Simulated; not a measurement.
# LaIn3Zr, PBEsol: a self-consistent calculation at fixed positions

Program: an electronic-structure code (development build), plane waves with its own PAW datasets. The cell is a known structure type with other elements put in, at an estimated volume, with no exact symmetry. It was generated, and needn't be a real material.

## Input

Lengths are in Å, energies in eV and positions fractional. Keys for the starting density, mixing and convergence are left out.

```yaml
crystal:
  lattice:
    - [-0.10932852, 4.72099933, 0.05274624]
    - [4.74768699, -0.10932852, 0.04595669]
    - [2.25729729, 2.23481119, -6.45911816]
  atoms:
    - { symbol: La, position: [0.961111, 0.014196, 0.027231] }
    - { symbol: In, position: [0.6385, 0.606654, 0.778277] }
    - { symbol: In, position: [0.416823, 0.407616, 0.190493] }
    - { symbol: In, position: [0.750013, 0.250443, 0.514442] }
    - { symbol: Zr, position: [0.216007, 0.781212, 0.491818] }
kpoints:
  mp_grid: { grid: [4, 4, 3], shift: [0.5, 0.0, 0.0] }
magnetization:
  spin_polarized: false
scf:
  occupations: { method: cold, width: 0.0791 }
  lower_state_search: "off"
hamiltonian:
  pseudopotentials: { kind: paw }
  xc: pbesol
basis:
  ecutwfc: 420
```

## Result

- Free energy: -26867.0911 eV per cell, -5373.4182 eV per atom (its zero depends on the PAW datasets)
- Energy extrapolated to zero smearing: -26867.0900 eV per cell
- Valence electrons: 62
- k-points at the start of the run: 24
- Spin: not polarised

Electrons near each atom are the smooth valence density's integral over a sphere (radii in Å: La 1.40, In 1.40, Zr 1.40). The spheres may overlap, only waves up to 11 Å⁻¹ are summed, and the values aren't ionic charges.

| Atom | Electrons |
|---|---|
| La 1 | 8.10 |
| In 2 | 11.65 |
| In 3 | 11.60 |
| In 4 | 11.46 |
| Zr 5 | 9.86 |

Long-wave Fourier components of the smooth valence density, as its integral over the cell times exp(-iG·r), in electrons:

| h k l | d, Å | Re | Im |
|---|---|---|---|
| 0 0 1 | 6.506 | -6.80 | -0.35 |
| 0 1 0 | 4.485 | -7.93 | -1.51 |
| 1 0 0 | 4.467 | -6.84 | 5.90 |
| 0 1 1 | 4.428 | -9.48 | -0.98 |
| 1 0 1 | 4.402 | -12.9 | -0.01 |
| 1 -1 0 | 3.425 | 6.63 | -3.31 |
| 1 1 1 | 3.269 | 6.13 | -1.73 |
| 0 0 2 | 3.253 | 4.86 | -5.03 |
| 0 1 -1 | 3.233 | 7.61 | 1.60 |
| 1 0 -1 | 3.229 | 10.1 | -1.90 |
| 0 1 2 | 3.170 | 9.03 | -2.63 |
| 1 0 2 | 3.157 | 12.6 | 1.71 |
| 1 -1 -1 | 3.033 | 19.6 | 4.04 |
| 1 -1 1 | 3.028 | 22.0 | 2.48 |

This state isn't known to be the ground state.
